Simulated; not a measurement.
# SmB6, r2SCAN: a self-consistent calculation at fixed positions

Program: an electronic-structure code (development build), plane waves with its own PAW datasets. The cell is a known structure type with other elements put in, at an estimated volume. It was generated, and needn't be a real material.

## Input

Lengths are in Å, energies in eV and positions fractional. Keys for the starting density, mixing and convergence are left out.

```yaml
crystal:
  lattice:
    - [4.138738, 0.0, 0.0]
    - [0.0, 4.138738, 0.0]
    - [0.0, 0.0, 4.138738]
  atoms:
    - { symbol: Sm, position: [0.0, 0.0, 0.0] }
    - { symbol: B, position: [0.5, 0.5, 0.207] }
    - { symbol: B, position: [0.5, 0.5, 0.793] }
    - { symbol: B, position: [0.207, 0.5, 0.5] }
    - { symbol: B, position: [0.793, 0.5, 0.5] }
    - { symbol: B, position: [0.5, 0.207, 0.5] }
    - { symbol: B, position: [0.5, 0.793, 0.5] }
kpoints:
  mp_grid: { grid: [4, 4, 4], shift: [0.5, 0.5, 0.5] }
magnetization:
  spin_polarized: false
scf:
  occupations: { method: fermi_dirac, width: 0.1412 }
  lower_state_search: standard
hamiltonian:
  pseudopotentials: { kind: paw }
  xc: r2scan
basis:
  ecutwfc: 500
```

## Result

- Free energy: -9196.4549 eV per cell, -1313.7793 eV per atom (its zero depends on the PAW datasets)
- Energy extrapolated to zero smearing: -9196.3397 eV per cell
- Valence electrons: 34
- k-points at the start of the run: 32 (the crystal's symmetry wasn't imposed)
- Spin: not polarised

Electrons near each atom are the smooth valence density's integral over a sphere (radii in Å: Sm 1.40, B 1.15). The spheres may overlap, only waves up to 11 Å⁻¹ are summed, and the values aren't ionic charges.

| Atom | Electrons |
|---|---|
| Sm 1 | 13.63 |
| B 2 | 3.68 |
| B 3 | 3.68 |
| B 4 | 3.68 |
| B 5 | 3.68 |
| B 6 | 3.68 |
| B 7 | 3.68 |

Long-wave Fourier components of the smooth valence density, as its integral over the cell times exp(-iG·r), in electrons:

| h k l | d, Å | Re | Im |
|---|---|---|---|
| 0 0 1 | 4.139 | 4.02 | 0.00 |
| 0 1 0 | 4.139 | 4.02 | 0.00 |
| 1 0 0 | 4.139 | 4.02 | 0.00 |
| 0 1 1 | 2.926 | 9.74 | 0.00 |
| 0 1 -1 | 2.926 | 9.74 | 0.00 |
| 1 0 1 | 2.926 | 9.74 | 0.00 |
| 1 0 -1 | 2.926 | 9.74 | 0.00 |
| 1 1 0 | 2.926 | 9.74 | 0.00 |
| 1 -1 0 | 2.926 | 9.74 | 0.00 |
| 1 1 1 | 2.389 | 8.31 | 0.00 |
| 1 1 -1 | 2.389 | 8.31 | 0.00 |
| 1 -1 1 | 2.389 | 8.31 | 0.00 |
| 1 -1 -1 | 2.389 | 8.31 | 0.00 |
| 0 0 2 | 2.069 | 6.83 | 0.00 |

This state isn't known to be the ground state.
